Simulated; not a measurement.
# NaPb3DyPd3, a composed functional +U: a self-consistent calculation at fixed positions

Program: an electronic-structure code (development build), plane waves with its own PAW datasets. The cell is a stack of two films. It was generated, and needn't be a real material.

## Input

Lengths are in Å, energies in eV and positions fractional. Keys for the starting density, mixing and convergence are left out.

```yaml
crystal:
  lattice:
    - [4.492426, 0.004196, -0.017504]
    - [0.004196, 4.462024, 0.003269]
    - [-0.039244, 0.007329, 10.006622]
  atoms:
    - { symbol: Na, position: [0.546374, 0.189521, 0.157649], spin: 0.0 }
    - { symbol: Pb, position: [0.97855, 0.714856, 0.148767], spin: 0.0 }
    - { symbol: Pb, position: [0.458122, 0.613982, 0.434571], spin: 0.0 }
    - { symbol: Pb, position: [0.011043, 0.227034, 0.42319], spin: 0.0 }
    - { symbol: Dy, position: [0.877082, 0.528466, 0.69086], spin: 5.0 }
    - { symbol: Pd, position: [0.378523, 0.002292, 0.700012], spin: -1.0 }
    - { symbol: Pd, position: [0.85024, 0.022811, 0.872712], spin: 1.0 }
    - { symbol: Pd, position: [0.416237, 0.594967, 0.900251], spin: -1.0 }
kpoints:
  mp_grid: { grid: [4, 4, 2], shift: [0.5, 0.0, 0.0] }
magnetization:
  spin_polarized: true
scf:
  occupations: { method: methfessel_paxton, width: 0.0106 }
hamiltonian:
  pseudopotentials: { kind: paw }
  xc:
    exchange: { pbe: { weight: 1.0, kappa: 1.101, mu: 0.2321 } }
    correlation: pbe
  hubbard:
    projectors: all-electron-ortho-atomic
    sites:
      - { species: Dy, l: f, u_eff: 2.04 }
      - { species: Pd, l: d, u_eff: 1.54 }
basis:
  ecutwfc: 420
```

## Result

- Free energy: -68886.6570 eV per cell, -8610.8321 eV per atom (its zero depends on the PAW datasets)
- Energy extrapolated to zero smearing: -68886.6570 eV per cell
- Valence electrons: 125
- k-points at the start of the run: 16
- Spin: collinear
- Total spin moment of the cell: about 5.0 μB

Electrons near each atom are the smooth valence density's integral over a sphere (radii in Å: Na 1.40, Pb 1.40, Dy 1.40, Pd 1.40). The spheres may overlap, only waves up to 11 Å⁻¹ are summed, and the values aren't ionic charges. The spin moments are the program's own, from other spheres that don't overlap.

| Atom | Electrons | Spin moment, μB |
|---|---|---|
| Na 1 | 8.32 | 0.01 |
| Pb 2 | 11.94 | 0.02 |
| Pb 3 | 12.14 | 0.01 |
| Pb 4 | 12.17 | 0.01 |
| Dy 5 | 17.76 | 4.72 |
| Pd 6 | 17.21 | 0.01 |
| Pd 7 | 17.20 | 0.01 |
| Pd 8 | 17.13 | 0.01 |

Long-wave Fourier components of the smooth valence density, as its integral over the cell times exp(-iG·r), in electrons:

| h k l | d, Å | Re | Im |
|---|---|---|---|
| 0 0 1 | 10.006 | 2.76 | 27.6 |
| 0 0 2 | 5.003 | -12.8 | 9.26 |
| 1 0 0 | 4.492 | -0.28 | 5.45 |
| 0 1 0 | 4.462 | -3.90 | 8.23 |
| 1 0 -1 | 4.110 | -0.06 | 9.76 |
| 1 0 1 | 4.086 | -6.03 | 2.74 |
| 0 1 1 | 4.077 | 1.38 | 13.1 |
| 0 1 -1 | 4.073 | 12.5 | 4.03 |
| 1 0 -2 | 3.356 | -5.92 | -0.11 |
| 0 0 3 | 3.336 | -9.23 | -12.7 |
| 0 1 2 | 3.333 | -7.05 | -0.28 |
| 1 0 2 | 3.330 | -1.91 | -9.94 |
| 0 1 -2 | 3.328 | -9.26 | -0.05 |
| 1 1 0 | 3.169 | 5.29 | -4.99 |

This state isn't known to be the ground state. An open f shell has many self-consistent states, and a run often ends in a higher one.
